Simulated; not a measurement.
# I2Cu2, r2SCAN: a self-consistent calculation at fixed positions

Program: an electronic-structure code (development build), plane waves with its own PAW datasets. The cell matches entry 7222858 of the Crystallography Open Database, at 1.038 times its volume per atom.

## Input

Lengths are in Å, energies in eV and positions fractional. Keys for the starting density, mixing and convergence are left out.

```yaml
crystal:
  lattice:
    - [4.36463896, 0.0, 0.0]
    - [-2.18231948, 3.77988873, 0.0]
    - [0.0, 0.0, 7.17988172]
  atoms:
    - { symbol: I, position: [0.3333, 0.6667, 0.0] }
    - { symbol: I, position: [0.6666, 0.3333, 0.5] }
    - { symbol: Cu, position: [0.3333, 0.6667, 0.375] }
    - { symbol: Cu, position: [0.6666, 0.3333, 0.875] }
kpoints:
  mp_grid: { grid: [5, 5, 3], shift: [0.0, 0.0, 0.5] }
magnetization:
  spin_polarized: false
scf:
  occupations: { method: fermi_dirac, width: 0.0528 }
  lower_state_search: "off"
hamiltonian:
  pseudopotentials: { kind: paw }
  xc: r2scan
basis:
  ecutwfc: 500
```

## Result

- Free energy: -28319.1894 eV per cell, -7079.7974 eV per atom (its zero depends on the PAW datasets)
- Energy extrapolated to zero smearing: -28319.1894 eV per cell
- Valence electrons: 72
- k-points at the start of the run: 18
- Spin: not polarised

Electrons near each atom are the smooth valence density's integral over a sphere (radii in Å: I 1.40, Cu 1.40). The spheres may overlap, only waves up to 11 Å⁻¹ are summed, and the values aren't ionic charges.

| Atom | Electrons |
|---|---|
| I 1 | 15.10 |
| I 2 | 15.10 |
| Cu 3 | 18.35 |
| Cu 4 | 18.35 |

Long-wave Fourier components of the smooth valence density, as its integral over the cell times exp(-iG·r), in electrons:

| h k l | d, Å | Re | Im |
|---|---|---|---|
| 0 1 0 | 3.780 | -27.9 | 0.00 |
| 1 0 0 | 3.780 | -27.9 | -0.01 |
| 1 -1 0 | 3.780 | -27.9 | -0.01 |
| 0 0 2 | 3.590 | 23.1 | 31.3 |
| 0 1 1 | 3.345 | 18.7 | 0.37 |
| 0 1 -1 | 3.345 | -18.7 | 0.37 |
| 1 0 1 | 3.345 | -18.7 | -0.38 |
| 1 0 -1 | 3.345 | 18.7 | -0.36 |
| 1 -1 1 | 3.345 | 18.7 | 0.38 |
| 1 -1 -1 | 3.345 | -18.7 | 0.36 |
| 0 1 2 | 2.603 | -8.82 | -13.6 |
| 0 1 -2 | 2.603 | -8.82 | 13.6 |
| 1 0 2 | 2.603 | -8.82 | -13.6 |
| 1 0 -2 | 2.603 | -8.83 | 13.6 |

This state isn't known to be the ground state.
